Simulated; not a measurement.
# Ta2F6SrLi2, r2SCAN: a self-consistent calculation at fixed positions

Program: an electronic-structure code (development build), plane waves with its own PAW datasets. The cell is a crystal's, with a point defect. It was generated, and needn't be a real material.

## Input

Lengths are in Å, energies in eV and positions fractional. Keys for the starting density, mixing and convergence are left out.

```yaml
crystal:
  lattice:
    - [0.005179, 4.116317, 0.011002]
    - [4.113986, 0.005179, 0.006308]
    - [2.045049, 2.035401, -9.501315]
  atoms:
    - { symbol: Ta, position: [0.345209, 0.405936, 0.249843] }
    - { symbol: Ta, position: [0.634636, 0.588936, 0.771737] }
    - { symbol: F, position: [0.248575, 0.272797, 0.441704] }
    - { symbol: F, position: [0.763536, 0.71459, 0.547921] }
    - { symbol: F, position: [0.621129, 0.119602, 0.78639] }
    - { symbol: F, position: [0.127666, 0.595944, 0.786222] }
    - { symbol: F, position: [0.370047, 0.902914, 0.215673] }
    - { symbol: Sr, position: [0.019934, 0.962668, 0.99574] }
    - { symbol: F, position: [0.5246, 0.523525, 0.018288] }
    - { symbol: Li, position: [0.710922, 0.251179, 0.501356] }
    - { symbol: Li, position: [0.260888, 0.759203, 0.489697] }
kpoints:
  mp_grid: { grid: [5, 5, 2], shift: [0.0, 0.0, 0.0] }
magnetization:
  spin_polarized: false
scf:
  occupations: { method: fermi_dirac }
  lower_state_search: "off"
hamiltonian:
  pseudopotentials: { kind: paw }
  xc: r2scan
total_charge: -1
basis:
  ecutwfc: 500
```

## Result

- Free energy: -28703.7909 eV per cell, -2609.4355 eV per atom (its zero depends on the PAW datasets)
- Energy extrapolated to zero smearing: -28703.6423 eV per cell
- Valence electrons: 85
- k-points at the start of the run: 26
- Spin: not polarised

Electrons near each atom are the smooth valence density's integral over a sphere (radii in Å: Ta 1.40, F 0.96, Sr 1.40, Li 1.40). The spheres may overlap, only waves up to 11 Å⁻¹ are summed, and the values aren't ionic charges.

| Atom | Electrons |
|---|---|
| Ta 1 | 11.64 |
| Ta 2 | 11.75 |
| F 3 | 6.88 |
| F 4 | 6.78 |
| F 5 | 6.84 |
| F 6 | 6.82 |
| F 7 | 6.81 |
| Sr 8 | 8.08 |
| F 9 | 6.76 |
| Li 10 | 2.89 |
| Li 11 | 2.90 |

Long-wave Fourier components of the smooth valence density, as its integral over the cell times exp(-iG·r), in electrons:

| h k l | d, Å | Re | Im |
|---|---|---|---|
| 0 0 1 | 9.510 | 3.55 | 5.28 |
| 0 0 2 | 4.755 | -8.78 | 5.24 |
| 1 0 0 | 4.028 | -14.7 | -4.69 |
| 0 1 0 | 4.024 | -12.6 | 4.75 |
| 1 0 1 | 4.019 | -22.7 | 3.59 |
| 0 1 1 | 4.018 | -7.30 | -1.16 |
| 1 0 -1 | 3.461 | 17.6 | -3.72 |
| 0 1 -1 | 3.456 | 9.37 | 7.51 |
| 0 1 2 | 3.446 | 14.3 | -1.69 |
| 1 0 2 | 3.444 | 16.5 | 6.61 |
| 0 0 3 | 3.170 | -12.7 | -5.72 |
| 1 1 1 | 2.913 | 13.1 | -0.50 |
| 1 -1 0 | 2.906 | 12.6 | -2.34 |
| 1 0 -2 | 2.801 | 5.74 | 3.32 |

This state isn't known to be the ground state.
